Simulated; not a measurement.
# ScInAg2, RPBE: a self-consistent calculation at fixed positions

Program: an electronic-structure code (development build), plane waves with its own PAW datasets. The cell is strained, with displaced atoms. It was generated, and needn't be a real material.

## Input

Lengths are in Å, energies in eV and positions fractional. Keys for the starting density, mixing and convergence are left out.

```yaml
crystal:
  lattice:
    - [-0.048552, 3.30711, 3.244353]
    - [3.426506, -0.089734, 3.285536]
    - [3.37594, 3.297726, -0.039168]
  atoms:
    - { symbol: Sc, position: [0.502431, 0.497278, 0.498747] }
    - { symbol: In, position: [0.010298, 0.985988, 0.996279] }
    - { symbol: Ag, position: [0.256089, 0.25308, 0.244495] }
    - { symbol: Ag, position: [0.743538, 0.764734, 0.744659] }
kpoints:
  mp_grid: { grid: [5, 5, 5], shift: [0.0, 0.0, 0.0] }
magnetization:
  spin_polarized: false
scf:
  occupations: { method: gaussian, width: 0.0515 }
  lower_state_search: "off"
hamiltonian:
  pseudopotentials: { kind: paw }
  xc: rpbe
basis:
  ecutwfc: 420
```

## Result

- Free energy: -22944.4817 eV per cell, -5736.1204 eV per atom (its zero depends on the PAW datasets)
- Energy extrapolated to zero smearing: -22944.4807 eV per cell
- Valence electrons: 62
- k-points at the start of the run: 63
- Spin: not polarised

Electrons near each atom are the smooth valence density's integral over a sphere (radii in Å: Sc 1.40, In 1.40, Ag 1.40). The spheres may overlap, only waves up to 11 Å⁻¹ are summed, and the values aren't ionic charges.

| Atom | Electrons |
|---|---|
| Sc 1 | 9.52 |
| In 2 | 11.56 |
| Ag 3 | 18.18 |
| Ag 4 | 18.19 |

Long-wave Fourier components of the smooth valence density, as the integral over the cell of the density times exp(-iG·r), in electrons:

| h k l | d, Å | Re | Im |
|---|---|---|---|
| 0 1 0 | 3.939 | 2.63 | 0.62 |
| 1 0 0 | 3.873 | 0.39 | -0.48 |
| 0 0 1 | 3.863 | 1.58 | 0.16 |
| 1 1 1 | 3.801 | 1.62 | 0.35 |
| 0 1 1 | 3.424 | -12.2 | 1.72 |
| 1 0 1 | 3.345 | -12.0 | -1.35 |
| 1 1 0 | 3.284 | -11.9 | 1.68 |
| 1 -1 0 | 2.429 | 32.0 | 0.11 |
| 0 1 -1 | 2.372 | 31.2 | -1.41 |
| 1 2 1 | 2.370 | 31.2 | -0.64 |
| 1 0 -1 | 2.370 | 31.3 | -1.31 |
| 1 1 2 | 2.359 | 31.2 | 0.77 |
| 2 1 1 | 2.316 | 30.5 | -0.52 |
| 0 2 1 | 2.074 | -0.71 | 0.91 |

This state isn't known to be the ground state.
